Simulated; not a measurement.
# Ce2H4, a composed functional: a self-consistent calculation at fixed positions

Program: an electronic-structure code (development build), plane waves with its own PAW datasets. The cell is a slab in vacuum. It was generated, and needn't be a real material.

## Input

Lengths are in Å, energies in eV and positions fractional. Keys for the starting density, mixing and convergence are left out.

```yaml
crystal:
  lattice:
    - [5.620256, 0.0, 0.0]
    - [0.062856, 4.019124, 0.0]
    - [0.0, 0.0, 19.02426565]
  atoms:
    - { symbol: Ce, position: [0.250626, 0.737812, 0.45279035] }
    - { symbol: Ce, position: [0.753382, 0.241555, 0.55266886] }
    - { symbol: H, position: [0.500684, 0.25919, 0.4467978] }
    - { symbol: H, position: [0.986029, 0.752474, 0.55291324] }
    - { symbol: H, position: [0.011216, 0.246904, 0.44955526] }
    - { symbol: H, position: [0.524622, 0.724709, 0.5532022] }
kpoints:
  mp_grid: { grid: [3, 5, 1], shift: [0.0, 0.5, 0.0] }
magnetization:
  spin_polarized: false
scf:
  occupations: { method: fermi_dirac }
  lower_state_search: "off"
hamiltonian:
  pseudopotentials: { kind: paw }
  xc: { exchange: { b88: 0.78, pbe: 0.22 }, correlation: lyp }
efield:
  axis: 3
  dipole_correction: true
basis:
  ecutwfc: 420
```

## Result

- Free energy: -13242.9778 eV per cell, -2207.1630 eV per atom (its zero depends on the PAW datasets)
- Energy extrapolated to zero smearing: -13242.5998 eV per cell
- Valence electrons: 28
- k-points at the start of the run: 8
- Spin: not polarised

Electrons near each atom are the smooth valence density's integral over a sphere (radii in Å: Ce 1.40, H 0.66). The spheres may overlap, only waves up to 11 Å⁻¹ are summed, and the values aren't ionic charges.

| Atom | Electrons |
|---|---|
| Ce 1 | 9.25 |
| Ce 2 | 9.26 |
| H 3 | 0.65 |
| H 4 | 0.67 |
| H 5 | 0.66 |
| H 6 | 0.67 |

Long-wave Fourier components of the smooth valence density, as its integral over the cell times exp(-iG·r), in electrons:

| h k l | d, Å | Re | Im |
|---|---|---|---|
| 0 0 1 | 19.024 | -26.0 | 0.40 |
| 0 0 2 | 9.512 | 20.6 | -0.62 |
| 0 0 3 | 6.341 | -13.4 | 0.61 |
| 1 0 0 | 5.620 | 0.15 | 0.16 |
| 1 0 1 | 5.389 | -5.30 | 0.02 |
| 1 0 -1 | 5.389 | 5.00 | -0.15 |
| 1 0 2 | 4.838 | 9.36 | -0.34 |
| 1 0 -2 | 4.838 | -9.08 | -0.03 |
| 0 0 4 | 4.756 | 6.01 | -0.37 |
| 1 0 3 | 4.206 | -11.6 | 0.68 |
| 1 0 -3 | 4.206 | 11.4 | 0.32 |
| 0 1 0 | 4.019 | -0.34 | -0.03 |
| 0 1 1 | 3.932 | 2.93 | 0.18 |
| 0 1 -1 | 3.932 | -2.30 | -0.25 |

This state isn't known to be the ground state.
